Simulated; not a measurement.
# Ag3Ca3As3, PBE: a self-consistent calculation at fixed positions

Program: an electronic-structure code (development build), plane waves with its own PAW datasets. The cell is strained, with displaced atoms. It was generated, and needn't be a real material.

## Input

Lengths are in Å, energies in eV and positions fractional. Keys for the starting density, mixing and convergence are left out.

```yaml
crystal:
  lattice:
    - [7.113501, -0.03648, -0.091673]
    - [-3.588343, 6.320867, 0.018889]
    - [-0.054337, -0.018444, 4.268549]
  atoms:
    - { symbol: Ag, position: [0.260209, 0.982759, 0.008942] }
    - { symbol: Ag, position: [0.763833, 0.773342, 0.067094] }
    - { symbol: Ag, position: [0.974592, 0.237897, 0.03623] }
    - { symbol: Ca, position: [0.588225, 0.988575, 0.507381] }
    - { symbol: Ca, position: [0.330432, 0.361495, 0.475342] }
    - { symbol: Ca, position: [0.021613, 0.605304, 0.444062] }
    - { symbol: As, position: [0.305263, 0.616886, 0.959359] }
    - { symbol: As, position: [0.63724, 0.322817, 0.010367] }
    - { symbol: As, position: [0.991266, 0.966094, 0.47781] }
kpoints:
  mp_grid: { grid: [3, 3, 4], shift: [0.0, 0.0, 0.5] }
magnetization:
  spin_polarized: false
scf:
  occupations: { method: fermi_dirac }
  lower_state_search: "off"
hamiltonian:
  pseudopotentials: { kind: paw }
  xc: pbe
basis:
  ecutwfc: 420
```

## Result

- Free energy: -42796.1551 eV per cell, -4755.1283 eV per atom (its zero depends on the PAW datasets)
- Energy extrapolated to zero smearing: -42796.1540 eV per cell
- Valence electrons: 132
- k-points at the start of the run: 18
- Spin: not polarised

Electrons near each atom are the smooth valence density's integral over a sphere (radii in Å: Ag 1.40, Ca 1.40, As 1.40). The spheres may overlap, only waves up to 11 Å⁻¹ are summed, and the values aren't ionic charges.

| Atom | Electrons |
|---|---|
| Ag 1 | 18.12 |
| Ag 2 | 18.20 |
| Ag 3 | 18.14 |
| Ca 4 | 8.47 |
| Ca 5 | 8.59 |
| Ca 6 | 8.56 |
| As 7 | 14.19 |
| As 8 | 14.08 |
| As 9 | 14.36 |

Long-wave Fourier components of the smooth valence density, as the integral over the cell of the density times exp(-iG·r), in electrons:

| h k l | d, Å | Re | Im |
|---|---|---|---|
| 0 1 0 | 6.302 | 14.3 | 0.80 |
| 1 -1 0 | 6.221 | 9.79 | 1.47 |
| 1 0 0 | 6.167 | 14.4 | -3.07 |
| 0 0 1 | 4.267 | 35.2 | -13.3 |
| 1 -2 0 | 3.634 | 9.25 | -21.9 |
| 1 1 0 | 3.601 | 9.42 | 0.13 |
| 2 -1 0 | 3.556 | 10.9 | 19.2 |
| 1 0 -1 | 3.554 | -13.2 | 9.19 |
| 1 -1 -1 | 3.549 | -4.20 | 7.14 |
| 0 1 -1 | 3.548 | -5.41 | -1.33 |
| 0 1 1 | 3.519 | -3.49 | -6.31 |
| 1 -1 1 | 3.490 | -7.92 | -6.72 |
| 1 0 1 | 3.466 | 1.65 | -5.91 |
| 0 2 0 | 3.151 | -2.33 | 7.65 |

This state isn't known to be the ground state.
